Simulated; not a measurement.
# Au3Y3In3, a composed functional: a self-consistent calculation at fixed positions

Program: an electronic-structure code (development build), plane waves with its own PAW datasets. The cell is a known structure type with other elements put in, at an estimated volume, with no exact symmetry. It was generated, and needn't be a real material.

## Input

Lengths are in Å, energies in eV and positions fractional. Keys for the starting density, mixing and convergence are left out.

```yaml
crystal:
  lattice:
    - [3.69509154, 6.4261439, 0.25821205]
    - [-4.05271203, 6.6326156, 0.12286258]
    - [0.06875736, 0.11176621, 3.98726114]
  atoms:
    - { symbol: Au, position: [0.317028, 0.339037, 0.014147] }
    - { symbol: Au, position: [0.678358, 0.600265, 0.049487] }
    - { symbol: "Y", position: [0.560645, 0.38564, 0.589131] }
    - { symbol: "Y", position: [0.39988, 0.989397, 0.499545] }
    - { symbol: "Y", position: [0.978591, 0.585943, 0.447701] }
    - { symbol: Au, position: [0.979921, 0.003557, 0.523564] }
    - { symbol: In, position: [0.254886, 0.746069, 0.020052] }
    - { symbol: In, position: [0.711452, 0.061445, 0.998276] }
    - { symbol: In, position: [0.943843, 0.242454, 0.940614] }
kpoints:
  mp_grid: { grid: [3, 3, 5], shift: [0.0, 0.5, 0.5] }
magnetization:
  spin_polarized: false
scf:
  occupations: { method: fermi_dirac }
  lower_state_search: "off"
hamiltonian:
  pseudopotentials: { kind: paw }
  xc: { exchange: r2scan, correlation: pbe }
basis:
  ecutwfc: 500
```

## Result

- Free energy: -67901.1760 eV per cell, -7544.5751 eV per atom (its zero depends on the PAW datasets)
- Energy extrapolated to zero smearing: -67901.1105 eV per cell
- Valence electrons: 129
- k-points at the start of the run: 23
- Spin: not polarised

Electrons near each atom are the smooth valence density's integral over a sphere (radii in Å: Au 1.40, Y 1.40, In 1.40). The spheres may overlap, only waves up to 11 Å⁻¹ are summed, and the values aren't ionic charges.

| Atom | Electrons |
|---|---|
| Au 1 | 18.10 |
| Au 2 | 18.06 |
| Y 3 | 9.10 |
| Y 4 | 8.75 |
| Y 5 | 8.81 |
| Au 6 | 18.19 |
| In 7 | 11.57 |
| In 8 | 11.81 |
| In 9 | 11.83 |

Long-wave Fourier components of the smooth valence density, as its integral over the cell times exp(-iG·r), in electrons:

| h k l | d, Å | Re | Im |
|---|---|---|---|
| 0 1 0 | 6.819 | -0.61 | -9.88 |
| 1 1 0 | 6.514 | 15.1 | 0.64 |
| 1 0 0 | 6.495 | 3.30 | 4.82 |
| 0 0 1 | 3.980 | 21.9 | 0.22 |
| 1 2 0 | 3.880 | 30.4 | 8.52 |
| 1 -1 0 | 3.868 | 15.3 | 0.28 |
| 2 1 0 | 3.700 | 25.9 | 1.02 |
| 1 0 1 | 3.489 | -15.5 | 3.28 |
| 1 1 1 | 3.489 | -5.51 | 6.63 |
| 0 1 -1 | 3.441 | -28.0 | -11.3 |
| 0 1 1 | 3.435 | -10.4 | -0.72 |
| 0 2 0 | 3.410 | 9.98 | -6.82 |
| 1 1 -1 | 3.311 | -3.97 | -9.76 |
| 1 0 -1 | 3.306 | -13.4 | -1.05 |

This state isn't known to be the ground state.
